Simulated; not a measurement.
# Sc2O2Be2, PBE: a self-consistent calculation at fixed positions

Program: an electronic-structure code (development build), plane waves with its own PAW datasets. The cell is a known structure type with other elements put in, then strained and with its atoms displaced. It was generated, and needn't be a real material.

## Input

Lengths are in Å, energies in eV and positions fractional. Keys for the starting density, mixing and convergence are left out.

```yaml
crystal:
  lattice:
    - [3.155153, 0.01179, 0.032164]
    - [0.01179, 3.157801, -0.065903]
    - [0.072962, -0.149496, 7.290643]
  atoms:
    - { symbol: Sc, position: [0.003159, 0.506812, 0.126743] }
    - { symbol: Sc, position: [0.497924, 0.996231, 0.873611] }
    - { symbol: O, position: [0.994051, 0.998519, 0.99844] }
    - { symbol: O, position: [0.505872, 0.499693, 0.000272] }
    - { symbol: Be, position: [0.007541, 0.512046, 0.665909] }
    - { symbol: Be, position: [0.498888, 0.015331, 0.324681] }
kpoints:
  mp_grid: { grid: [6, 6, 3], shift: [0.5, 0.5, 0.0] }
magnetization:
  spin_polarized: false
scf:
  occupations: { method: fermi_dirac }
  lower_state_search: "off"
hamiltonian:
  pseudopotentials: { kind: paw }
  xc: pbe
basis:
  ecutwfc: 420
```

## Result

- Free energy: -5589.3761 eV per cell, -931.5627 eV per atom (its zero depends on the PAW datasets)
- Energy extrapolated to zero smearing: -5589.3544 eV per cell
- Valence electrons: 38
- k-points at the start of the run: 54
- Spin: not polarised

Electrons near each atom are the smooth valence density's integral over a sphere (radii in Å: Sc 1.40, O 0.95, Be 1.31). The spheres may overlap, only waves up to 11 Å⁻¹ are summed, and the values aren't ionic charges.

| Atom | Electrons |
|---|---|
| Sc 1 | 11.72 |
| Sc 2 | 11.76 |
| O 3 | 6.14 |
| O 4 | 6.14 |
| Be 5 | 1.43 |
| Be 6 | 1.46 |

Long-wave Fourier components of the smooth valence density, as its integral over the cell times exp(-iG·r), in electrons:

| h k l | d, Å | Re | Im |
|---|---|---|---|
| 0 0 1 | 7.285 | 23.6 | -0.02 |
| 0 0 2 | 3.642 | 8.62 | 0.03 |
| 0 1 0 | 3.156 | 0.01 | 0.48 |
| 1 0 0 | 3.155 | -0.01 | 0.09 |
| 0 1 -1 | 2.941 | 0.02 | -7.96 |
| 1 0 1 | 2.917 | -0.04 | -7.95 |
| 1 0 -1 | 2.873 | -0.01 | 8.25 |
| 0 1 1 | 2.853 | 0.04 | 8.43 |
| 0 1 -2 | 2.436 | -0.11 | -10.9 |
| 0 0 3 | 2.428 | 0.75 | 0.16 |
| 1 0 2 | 2.409 | -0.05 | -10.3 |
| 1 0 -2 | 2.361 | 0.03 | 10.6 |
| 0 1 2 | 2.338 | 0.12 | 10.4 |
| 1 1 0 | 2.240 | -2.40 | 0.18 |

This state isn't known to be the ground state.
